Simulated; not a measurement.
# Ag3SICsCdCl3, r2SCAN: a self-consistent calculation at fixed positions

Program: an electronic-structure code (development build), plane waves with its own PAW datasets. The cell is a stack of two films. It was generated, and needn't be a real material.

## Input

Lengths are in Å, energies in eV and positions fractional. Keys for the starting density, mixing and convergence are left out.

```yaml
crystal:
  lattice:
    - [5.11845, 0.004267, 0.011526]
    - [0.004267, 5.126782, -0.001354]
    - [0.024223, -0.002845, 10.722174]
  atoms:
    - { symbol: Ag, position: [0.662564, 0.160013, 0.076301] }
    - { symbol: Ag, position: [0.547765, 0.636805, 0.348817] }
    - { symbol: Ag, position: [0.191694, 0.508711, 0.13767] }
    - { symbol: S, position: [0.678778, 0.665994, 0.132916] }
    - { symbol: I, position: [0.1448, 0.135288, 0.34417] }
    - { symbol: Cs, position: [0.077164, 0.94686, 0.85918] }
    - { symbol: Cd, position: [0.585822, 0.439735, 0.599945] }
    - { symbol: Cl, position: [0.596066, 0.912278, 0.598689] }
    - { symbol: Cl, position: [0.571176, 0.448715, 0.855063] }
    - { symbol: Cl, position: [0.04203, 0.442669, 0.605657] }
kpoints:
  mp_grid: { grid: [4, 4, 2], shift: [0.5, 0.5, 0.0] }
magnetization:
  spin_polarized: false
scf:
  occupations: { method: fermi_dirac }
  lower_state_search: "off"
hamiltonian:
  pseudopotentials: { kind: paw }
  xc: r2scan
basis:
  ecutwfc: 500
```

## Result

- Free energy: -48457.3526 eV per cell, -4845.7353 eV per atom (its zero depends on the PAW datasets)
- Energy extrapolated to zero smearing: -48457.3512 eV per cell
- Valence electrons: 130
- k-points at the start of the run: 16
- Spin: not polarised

Electrons near each atom are the smooth valence density's integral over a sphere (radii in Å: Ag 1.40, S 1.32, I 1.40, Cs 1.40, Cd 1.40, Cl 1.28). The spheres may overlap, only waves up to 11 Å⁻¹ are summed, and the values aren't ionic charges.

| Atom | Electrons |
|---|---|
| Ag 1 | 17.89 |
| Ag 2 | 17.93 |
| Ag 3 | 17.91 |
| S 4 | 5.30 |
| I 5 | 15.05 |
| Cs 6 | 6.68 |
| Cd 7 | 18.67 |
| Cl 8 | 6.25 |
| Cl 9 | 6.21 |
| Cl 10 | 6.29 |

Long-wave Fourier components of the smooth valence density, as its integral over the cell times exp(-iG·r), in electrons:

| h k l | d, Å | Re | Im |
|---|---|---|---|
| 0 0 1 | 10.722 | -4.81 | -24.2 |
| 0 0 2 | 5.361 | 1.51 | -21.5 |
| 0 1 0 | 5.127 | -27.3 | -12.2 |
| 1 0 0 | 5.118 | -25.2 | 6.73 |
| 1 0 1 | 4.627 | -2.67 | -1.62 |
| 0 1 -1 | 4.626 | 7.87 | -7.03 |
| 0 1 1 | 4.624 | 11.2 | -4.64 |
| 1 0 -1 | 4.611 | 23.0 | 1.31 |
| 1 0 2 | 3.710 | 6.11 | 21.4 |
| 0 1 -2 | 3.706 | 15.8 | -30.2 |
| 0 1 2 | 3.704 | -9.49 | 12.7 |
| 1 0 -2 | 3.694 | -20.3 | 6.33 |
| 1 1 0 | 3.625 | 17.8 | -4.84 |
| 1 -1 0 | 3.619 | 16.8 | 8.42 |

This state isn't known to be the ground state.
